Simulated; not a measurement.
# Ta7NbAl2C6, a composed functional: a self-consistent calculation at fixed positions

Program: an electronic-structure code (development build), plane waves with its own PAW datasets. The cell is a crystal's, with a point defect. It was generated, and needn't be a real material.

## Input

Lengths are in Å, energies in eV and positions fractional. Keys for the starting density, mixing and convergence are left out.

```yaml
crystal:
  lattice:
    - [1.641775, 2.766258, -0.057341]
    - [-1.520008, 2.695956, -0.074773]
    - [0.135044, -0.590914, 25.722398]
  atoms:
    - { symbol: Ta, position: [0.359177, 0.325828, 0.054647] }
    - { symbol: Ta, position: [0.6951, 0.709925, 0.551889] }
    - { symbol: Ta, position: [0.302711, 0.312722, 0.446487] }
    - { symbol: Ta, position: [0.701497, 0.587711, 0.939691] }
    - { symbol: Ta, position: [0.055062, 0.961753, 0.161712] }
    - { symbol: Nb, position: [0.053774, 0.017331, 0.660056] }
    - { symbol: Ta, position: [0.938874, 0.014535, 0.337688] }
    - { symbol: Ta, position: [0.036548, 0.986088, 0.844481] }
    - { symbol: Al, position: [0.346044, 0.349334, 0.246233] }
    - { symbol: Al, position: [0.676898, 0.63894, 0.746725] }
    - { symbol: C, position: [0.690781, 0.670208, 0.109642] }
    - { symbol: C, position: [0.347823, 0.301408, 0.607879] }
    - { symbol: C, position: [0.681416, 0.653966, 0.397255] }
    - { symbol: C, position: [0.391082, 0.305711, 0.89234] }
    - { symbol: C, position: [0.990109, 0.979795, 0.994028] }
    - { symbol: C, position: [0.010507, 0.001226, 0.496514] }
kpoints:
  mp_grid: { grid: [6, 7, 1], shift: [0.5, 0.0, 0.0] }
magnetization:
  spin_polarized: false
scf:
  occupations: { method: fermi_dirac }
  lower_state_search: "off"
hamiltonian:
  pseudopotentials: { kind: paw }
  xc: { exchange: r2scan, correlation: pbe }
total_charge: 2
basis:
  ecutwfc: 500
```

## Result

- Free energy: -76788.8984 eV per cell, -4799.3061 eV per atom (its zero depends on the PAW datasets)
- Energy extrapolated to zero smearing: -76788.8558 eV per cell
- Valence electrons: 132
- k-points at the start of the run: 21
- Spin: not polarised

Electrons near each atom are the smooth valence density's integral over a sphere (radii in Å: Ta 1.40, Nb 1.40, Al 1.40, C 1.06). The spheres may overlap, only waves up to 11 Å⁻¹ are summed, and the values aren't ionic charges.

| Atom | Electrons |
|---|---|
| Ta 1 | 11.03 |
| Ta 2 | 11.20 |
| Ta 3 | 11.40 |
| Ta 4 | 11.47 |
| Ta 5 | 11.11 |
| Nb 6 | 11.26 |
| Ta 7 | 10.92 |
| Ta 8 | 11.18 |
| Al 9 | 2.02 |
| Al 10 | 1.90 |
| C 11 | 3.92 |
| C 12 | 3.92 |
| C 13 | 3.95 |
| C 14 | 4.19 |
| C 15 | 3.84 |
| C 16 | 4.00 |

Long-wave Fourier components of the smooth valence density, as its integral over the cell times exp(-iG·r), in electrons:

| h k l | d, Å | Re | Im |
|---|---|---|---|
| 0 0 1 | 25.699 | -0.01 | 0.06 |
| 0 0 2 | 12.850 | 22.8 | 1.23 |
| 0 0 3 | 8.566 | -2.07 | 2.37 |
| 0 0 4 | 6.425 | -21.5 | 2.96 |
| 0 0 5 | 5.140 | -4.40 | -1.32 |
| 0 0 6 | 4.283 | 13.3 | -1.22 |
| 0 0 7 | 3.671 | -0.28 | -3.10 |
| 0 0 8 | 3.212 | -18.5 | -1.60 |
| 0 0 9 | 2.856 | 1.24 | 2.09 |
| 1 0 0 | 2.788 | 12.5 | -1.24 |
| 1 0 -1 | 2.776 | -1.19 | -0.45 |
| 1 0 1 | 2.768 | -1.87 | -0.15 |
| 1 0 -2 | 2.733 | -8.27 | 1.28 |
| 1 1 0 | 2.727 | 9.06 | -1.58 |

This state isn't known to be the ground state.
